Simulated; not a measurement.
# InLi2Au, r2SCAN: a self-consistent calculation at fixed positions

Program: an electronic-structure code (development build), plane waves with its own PAW datasets. The cell is a known structure type with other elements put in, then strained and with its atoms displaced. It was generated, and needn't be a real material.

## Input

Lengths are in Å, energies in eV and positions fractional. Keys for the starting density, mixing and convergence are left out.

```yaml
crystal:
  lattice:
    - [0.006287, 3.433581, 3.50008]
    - [3.296648, 0.139049, 3.367318]
    - [3.355419, 3.35959, 0.080278]
  atoms:
    - { symbol: In, position: [0.998781, 0.030328, 0.003459] }
    - { symbol: Li, position: [0.513383, 0.470279, 0.522241] }
    - { symbol: Li, position: [0.211361, 0.246698, 0.278388] }
    - { symbol: Au, position: [0.748354, 0.769615, 0.690475] }
kpoints:
  mp_grid: { grid: [5, 5, 5], shift: [0.0, 0.0, 0.0] }
magnetization:
  spin_polarized: false
scf:
  occupations: { method: tetrahedron }
  lower_state_search: "off"
hamiltonian:
  pseudopotentials: { kind: paw }
  xc: r2scan
basis:
  ecutwfc: 500
```

## Result

- Free energy: -19187.3330 eV per cell, -4796.8332 eV per atom (its zero depends on the PAW datasets)
- Valence electrons: 38
- k-points at the start of the run: 63
- Spin: not polarised

Electrons near each atom are the smooth valence density's integral over a sphere (radii in Å: In 1.40, Li 1.40, Au 1.40). The spheres may overlap, only waves up to 11 Å⁻¹ are summed, and the values aren't ionic charges.

| Atom | Electrons |
|---|---|
| In 1 | 11.51 |
| Li 2 | 2.64 |
| Li 3 | 2.60 |
| Au 4 | 17.88 |

Long-wave Fourier components of the smooth valence density, as its integral over the cell times exp(-iG·r), in electrons:

| h k l | d, Å | Re | Im |
|---|---|---|---|
| 1 1 1 | 3.950 | 10.5 | -13.5 |
| 1 0 0 | 3.939 | 7.48 | 12.5 |
| 0 0 1 | 3.828 | 1.45 | 11.1 |
| 0 1 0 | 3.738 | 8.50 | 9.59 |
| 1 1 0 | 3.388 | -4.58 | -0.37 |
| 0 1 1 | 3.322 | -4.28 | -4.49 |
| 1 0 1 | 3.322 | -3.63 | -5.47 |
| 2 1 1 | 2.451 | 18.2 | 1.64 |
| 1 0 -1 | 2.392 | 17.6 | -2.34 |
| 1 1 2 | 2.373 | 16.2 | 3.61 |
| 1 2 1 | 2.353 | 17.4 | -0.62 |
| 1 -1 0 | 2.325 | 17.5 | 2.23 |
| 0 1 -1 | 2.300 | 16.3 | -4.27 |
| 2 1 0 | 2.078 | 1.89 | -7.00 |

This state isn't known to be the ground state.
